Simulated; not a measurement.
# Ga18N17C, PBE: a self-consistent calculation at fixed positions

Program: an electronic-structure code (development build), plane waves with its own PAW datasets. The cell is a crystal's, with a point defect. It was generated, and needn't be a real material.

## Input

Lengths are in Å, energies in eV and positions fractional. Keys for the starting density, mixing and convergence are left out.

```yaml
crystal:
  lattice:
    - [9.65770315, 0.0, 0.0]
    - [-4.82885158, 8.36381627, 0.0]
    - [0.0, 0.0, 5.19906353]
  atoms:
    - { symbol: Ga, position: [0.111111111, 0.888888889, 0.0] }
    - { symbol: Ga, position: [0.111111111, 0.222222222, 0.0] }
    - { symbol: Ga, position: [0.111111111, 0.555555556, 0.0] }
    - { symbol: Ga, position: [0.444444444, 0.888888889, 0.0] }
    - { symbol: Ga, position: [0.444444444, 0.222222222, 0.0] }
    - { symbol: Ga, position: [0.444444444, 0.555555556, 0.0] }
    - { symbol: Ga, position: [0.777777778, 0.888888889, 0.0] }
    - { symbol: Ga, position: [0.777777778, 0.222222222, 0.0] }
    - { symbol: Ga, position: [0.777777778, 0.555555556, 0.0] }
    - { symbol: Ga, position: [0.222222222, 0.777777778, 0.5] }
    - { symbol: Ga, position: [0.222222222, 0.111111111, 0.5] }
    - { symbol: Ga, position: [0.222222222, 0.444444444, 0.5] }
    - { symbol: Ga, position: [0.555555556, 0.777777778, 0.5] }
    - { symbol: Ga, position: [0.555555556, 0.111111111, 0.5] }
    - { symbol: Ga, position: [0.555555556, 0.444444444, 0.5] }
    - { symbol: Ga, position: [0.888888889, 0.777777778, 0.5] }
    - { symbol: Ga, position: [0.888888889, 0.111111111, 0.5] }
    - { symbol: Ga, position: [0.888888889, 0.444444444, 0.5] }
    - { symbol: "N", position: [0.111111111, 0.888888889, 0.379] }
    - { symbol: "N", position: [0.111111111, 0.222222222, 0.379] }
    - { symbol: "N", position: [0.111111111, 0.555555556, 0.379] }
    - { symbol: "N", position: [0.444444444, 0.888888889, 0.379] }
    - { symbol: "N", position: [0.444444444, 0.222222222, 0.379] }
    - { symbol: "N", position: [0.444444444, 0.555555556, 0.379] }
    - { symbol: "N", position: [0.777777778, 0.888888889, 0.379] }
    - { symbol: "N", position: [0.777777778, 0.222222222, 0.379] }
    - { symbol: "N", position: [0.777777778, 0.555555556, 0.379] }
    - { symbol: "N", position: [0.222222222, 0.777777778, 0.879] }
    - { symbol: "N", position: [0.222222222, 0.111111111, 0.879] }
    - { symbol: "N", position: [0.222222222, 0.444444444, 0.879] }
    - { symbol: "N", position: [0.555555556, 0.777777778, 0.879] }
    - { symbol: "N", position: [0.555555556, 0.111111111, 0.879] }
    - { symbol: "N", position: [0.555555556, 0.444444444, 0.879] }
    - { symbol: "N", position: [0.888888889, 0.777777778, 0.879] }
    - { symbol: "N", position: [0.888888889, 0.111111111, 0.879] }
    - { symbol: C, position: [0.888888889, 0.444444444, 0.879], spin: 1.0 }
kpoints:
  mp_grid: { grid: [2, 2, 4], shift: [0.0, 0.0, 0.0] }
magnetization:
  spin_polarized: true
scf:
  occupations: { method: gaussian, width: 0.0999 }
hamiltonian:
  pseudopotentials: { kind: paw }
  xc: pbe
basis:
  ecutwfc: 420
```

## Result

- Free energy: -74885.9434 eV per cell, -2080.1651 eV per atom (its zero depends on the PAW datasets)
- Energy extrapolated to zero smearing: -74885.9235 eV per cell
- Valence electrons: 323
- k-points at the start of the run: 6
- Spin: collinear, with every site's spin moment under 0.01 μB

Electrons near each atom are the smooth valence density's integral over a sphere (radii in Å: Ga 1.40, N 1.02, C 1.06). The spheres may overlap, only waves up to 11 Å⁻¹ are summed, and the values aren't ionic charges.

| Atom | Electrons |
|---|---|
| Ga 1 | 12.87 |
| Ga 2 | 12.87 |
| Ga 3 | 12.92 |
| Ga 4 | 12.88 |
| Ga 5 | 12.87 |
| Ga 6 | 12.88 |
| Ga 7 | 12.88 |
| Ga 8 | 12.92 |
| Ga 9 | 12.92 |
| Ga 10 | 12.87 |
| Ga 11 | 12.88 |
| Ga 12 | 12.87 |
| Ga 13 | 12.87 |
| Ga 14 | 12.87 |
| Ga 15 | 12.87 |
| Ga 16 | 12.87 |
| Ga 17 | 12.87 |
| Ga 18 | 12.91 |
| N 19 | 4.98 |
| N 20 | 4.98 |
| N 21 | 4.97 |
| N 22 | 4.98 |
| N 23 | 4.98 |
| N 24 | 4.98 |
| N 25 | 4.98 |
| N 26 | 4.97 |
| N 27 | 4.97 |
| N 28 | 4.98 |
| N 29 | 4.98 |
| N 30 | 4.98 |
| N 31 | 4.98 |
| N 32 | 4.98 |
| N 33 | 4.98 |
| N 34 | 4.98 |
| N 35 | 4.98 |
| C 36 | 3.93 |

Long-wave Fourier components of the smooth valence density, as its integral over the cell times exp(-iG·r), in electrons:

| h k l | d, Å | Re | Im |
|---|---|---|---|
| 1 0 0 | 8.364 | -0.72 | -0.60 |
| 1 -1 0 | 8.364 | 0.88 | 0.32 |
| 0 1 0 | 8.364 | 0.88 | 0.32 |
| 0 0 1 | 5.199 | -0.67 | -0.64 |
| 2 -1 0 | 4.829 | 0.47 | 0.81 |
| 1 1 0 | 4.829 | 0.47 | 0.81 |
| 1 -2 0 | 4.829 | -0.94 | 0.00 |
| 0 1 1 | 4.415 | 0.42 | 0.85 |
| 0 1 -1 | 4.415 | 0.86 | -0.38 |
| 1 0 1 | 4.415 | -0.10 | -0.94 |
| 1 0 -1 | 4.415 | -0.94 | 0.06 |
| 1 -1 1 | 4.415 | 0.42 | 0.85 |
| 1 -1 -1 | 4.415 | 0.86 | -0.38 |
| 2 0 0 | 4.182 | -0.18 | -0.93 |

This state isn't known to be the ground state.
